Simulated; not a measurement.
# Ag2Ce2, PBE: a self-consistent calculation at fixed positions

Program: an electronic-structure code (development build), plane waves with its own PAW datasets. The cell is strained, with displaced atoms. It was generated, and needn't be a real material.

## Input

Lengths are in Å, energies in eV and positions fractional. Keys for the starting density, mixing and convergence are left out.

```yaml
crystal:
  lattice:
    - [3.693055, 0.002985, -3.762605]
    - [0.001608, 3.692474, -0.001351]
    - [3.694913, 0.000231, 3.764428]
  atoms:
    - { symbol: Ag, position: [0.988825, 0.952079, 0.033184] }
    - { symbol: Ag, position: [0.482349, 0.983013, 0.523709] }
    - { symbol: Ce, position: [0.987709, 0.480459, 0.462694] }
    - { symbol: Ce, position: [0.569862, 0.449177, 0.984797] }
kpoints:
  mp_grid: { grid: [4, 5, 4], shift: [0.0, 0.0, 0.0] }
magnetization:
  spin_polarized: false
scf:
  occupations: { method: fermi_dirac }
  lower_state_search: "off"
hamiltonian:
  pseudopotentials: { kind: paw }
  xc: pbe
basis:
  ecutwfc: 420
```

## Result

- Free energy: -28332.1816 eV per cell, -7083.0454 eV per atom (its zero depends on the PAW datasets)
- Energy extrapolated to zero smearing: -28331.9349 eV per cell
- Valence electrons: 62
- k-points at the start of the run: 42
- Spin: not polarised

Electrons near each atom are the smooth valence density's integral over a sphere (radii in Å: Ag 1.40, Ce 1.40). The spheres may overlap, only waves up to 11 Å⁻¹ are summed, and the values aren't ionic charges.

| Atom | Electrons |
|---|---|
| Ag 1 | 18.21 |
| Ag 2 | 18.11 |
| Ce 3 | 9.36 |
| Ce 4 | 9.38 |

Long-wave Fourier components of the smooth valence density, as its integral over the cell times exp(-iG·r), in electrons:

| h k l | d, Å | Re | Im |
|---|---|---|---|
| 0 0 1 | 5.274 | 0.01 | -2.15 |
| 1 0 0 | 5.271 | 0.84 | 3.65 |
| 1 0 -1 | 3.764 | 16.4 | 12.0 |
| 1 0 1 | 3.694 | 17.1 | -2.36 |
| 0 1 0 | 3.692 | 16.1 | 3.12 |
| 1 1 0 | 3.026 | -0.53 | 0.41 |
| 0 1 1 | 3.025 | 0.04 | 1.48 |
| 0 1 -1 | 3.025 | -1.13 | 1.43 |
| 1 -1 0 | 3.023 | -1.61 | -5.92 |
| 0 0 2 | 2.637 | 27.8 | -5.65 |
| 1 1 -1 | 2.637 | 27.1 | 9.39 |
| 2 0 0 | 2.636 | 28.0 | 1.92 |
| 1 -1 -1 | 2.635 | 28.2 | -2.16 |
| 1 1 1 | 2.613 | 28.9 | 3.97 |

This state isn't known to be the ground state.
